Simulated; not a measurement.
# Te4La2, B3LYP: a self-consistent calculation at fixed positions

Program: an electronic-structure code (development build), plane waves with its own PAW datasets. The system is an isolated atom, molecule or cluster in a periodic box.

## Input

Lengths are in Å, energies in eV and positions fractional. Keys for the starting density, mixing and convergence are left out.

```yaml
crystal:
  lattice:
    - [15.621373, 0.0, 0.0]
    - [0.0, 15.621373, 0.0]
    - [0.0, 0.0, 15.621373]
  atoms:
    - { symbol: Te, position: [0.5, 0.5, 0.5] }
    - { symbol: La, position: [0.5, 0.438358054, 0.308417031] }
    - { symbol: La, position: [0.5, 0.438358054, 0.691582969] }
    - { symbol: Te, position: [0.356174065, 0.572655082, 0.257892771] }
    - { symbol: Te, position: [0.643825935, 0.304061026, 0.641058708] }
    - { symbol: Te, position: [0.643825935, 0.572655082, 0.257892771] }
kpoints:
  mp_grid: { grid: [1, 1, 1], shift: [0, 0, 0] }
magnetization:
  spin_polarized: false
scf:
  occupations: { method: fermi_dirac }
hamiltonian:
  pseudopotentials: { kind: paw }
  xc: b3lyp
basis:
  ecutwfc: 420
```

## Result

- Free energy: -40510.7507 eV per cell, -6751.7918 eV per atom (its zero depends on the PAW datasets)
- Valence electrons: 86
- k-points at the start of the run: 1
- Spin: not polarised

Electrons near each atom are the smooth valence density's integral over a sphere (radii in Å: Te 1.40, La 1.40). The spheres may overlap, only waves up to 11 Å⁻¹ are summed, and the values aren't ionic charges.

| Atom | Electrons |
|---|---|
| Te 1 | 14.09 |
| La 2 | 8.08 |
| La 3 | 8.08 |
| Te 4 | 13.96 |
| Te 5 | 13.98 |
| Te 6 | 13.96 |

Long-wave Fourier components of the smooth valence density, as its integral over the cell times exp(-iG·r), in electrons:

| h k l | d, Å | Re | Im |
|---|---|---|---|
| 0 0 1 | 15.621 | -34.9 | -19.4 |
| 0 1 0 | 15.621 | -68.2 | -8.46 |
| 1 0 0 | 15.621 | -65.3 | 12.6 |
| 0 1 1 | 11.046 | 51.9 | 35.2 |
| 0 1 -1 | 11.046 | 1.42 | -12.8 |
| 1 0 1 | 11.046 | 20.0 | 4.02 |
| 1 0 -1 | 11.046 | 39.2 | -19.5 |
| 1 1 0 | 11.046 | 65.2 | 3.61 |
| 1 -1 0 | 11.046 | 41.9 | -11.9 |
| 1 1 1 | 9.019 | -43.4 | -10.9 |
| 1 1 -1 | 9.019 | -19.2 | 0.53 |
| 1 -1 1 | 9.019 | 1.42 | -13.2 |
| 1 -1 -1 | 9.019 | -35.6 | 33.6 |
| 0 0 2 | 7.811 | -30.1 | -11.9 |

This state isn't known to be the ground state.
